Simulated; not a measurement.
# Dy4As4Hg4, a composed functional: a self-consistent calculation at fixed positions

Program: an electronic-structure code (development build), plane waves with its own PAW datasets. The cell is a known structure type with other elements put in, at an estimated volume. It was generated, and needn't be a real material.

## Input

Lengths are in Å, energies in eV and positions fractional. Keys for the starting density, mixing and convergence are left out.

```yaml
crystal:
  lattice:
    - [7.377957, 0.0, 0.0]
    - [0.0, 3.961698, 0.0]
    - [0.0, 0.0, 9.675183]
  atoms:
    - { symbol: Dy, position: [0.22995, 0.25, 0.34109] }
    - { symbol: Dy, position: [0.27005, 0.75, 0.84109] }
    - { symbol: Dy, position: [0.72995, 0.25, 0.15891] }
    - { symbol: Dy, position: [0.77005, 0.75, 0.65891] }
    - { symbol: As, position: [0.09664, 0.25, 0.03949] }
    - { symbol: As, position: [0.40336, 0.75, 0.53949] }
    - { symbol: As, position: [0.59664, 0.25, 0.46051] }
    - { symbol: As, position: [0.90336, 0.75, 0.96051] }
    - { symbol: Hg, position: [0.08512, 0.25, 0.64832] }
    - { symbol: Hg, position: [0.41488, 0.75, 0.14832] }
    - { symbol: Hg, position: [0.58512, 0.25, 0.85168] }
    - { symbol: Hg, position: [0.91488, 0.75, 0.35168] }
kpoints:
  mp_grid: { grid: [3, 5, 2], shift: [0.5, 0.0, 0.5] }
magnetization:
  spin_polarized: false
scf:
  occupations: { method: fermi_dirac }
  lower_state_search: "off"
hamiltonian:
  pseudopotentials: { kind: paw }
  xc: { exchange: slater, correlation: pbe }
basis:
  ecutwfc: 420
```

## Result

- Free energy: -113911.1323 eV per cell, -9492.5944 eV per atom (its zero depends on the PAW datasets)
- Energy extrapolated to zero smearing: -113909.5809 eV per cell
- Valence electrons: 220
- k-points at the start of the run: 6
- Spin: not polarised

Electrons near each atom are the smooth valence density's integral over a sphere (radii in Å: Dy 1.40, As 1.40, Hg 1.40). The spheres may overlap, only waves up to 11 Å⁻¹ are summed, and the values aren't ionic charges.

| Atom | Electrons |
|---|---|
| Dy 1 | 17.92 |
| Dy 2 | 17.92 |
| Dy 3 | 17.92 |
| Dy 4 | 17.92 |
| As 5 | 14.02 |
| As 6 | 14.02 |
| As 7 | 14.02 |
| As 8 | 14.02 |
| Hg 9 | 18.61 |
| Hg 10 | 18.61 |
| Hg 11 | 18.61 |
| Hg 12 | 18.61 |

Long-wave Fourier components of the smooth valence density, as its integral over the cell times exp(-iG·r), in electrons:

| h k l | d, Å | Re | Im |
|---|---|---|---|
| 1 0 1 | 5.867 | 1.82 | 0.00 |
| 1 0 -1 | 5.867 | 1.82 | 0.00 |
| 0 0 2 | 4.838 | -1.58 | 0.00 |
| 1 0 2 | 4.045 | 12.0 | 0.00 |
| 1 0 -2 | 4.045 | -12.0 | 0.00 |
| 2 0 0 | 3.689 | -12.1 | 0.00 |
| 0 1 1 | 3.666 | -13.0 | 0.00 |
| 0 1 -1 | 3.666 | 13.0 | 0.00 |
| 2 0 1 | 3.447 | 17.3 | 0.00 |
| 2 0 -1 | 3.447 | -17.3 | 0.00 |
| 1 1 1 | 3.283 | 21.5 | 0.00 |
| 1 1 -1 | 3.283 | 21.5 | 0.00 |
| 1 -1 1 | 3.283 | -21.5 | 0.00 |
| 1 -1 -1 | 3.283 | -21.5 | 0.00 |

This state isn't known to be the ground state.
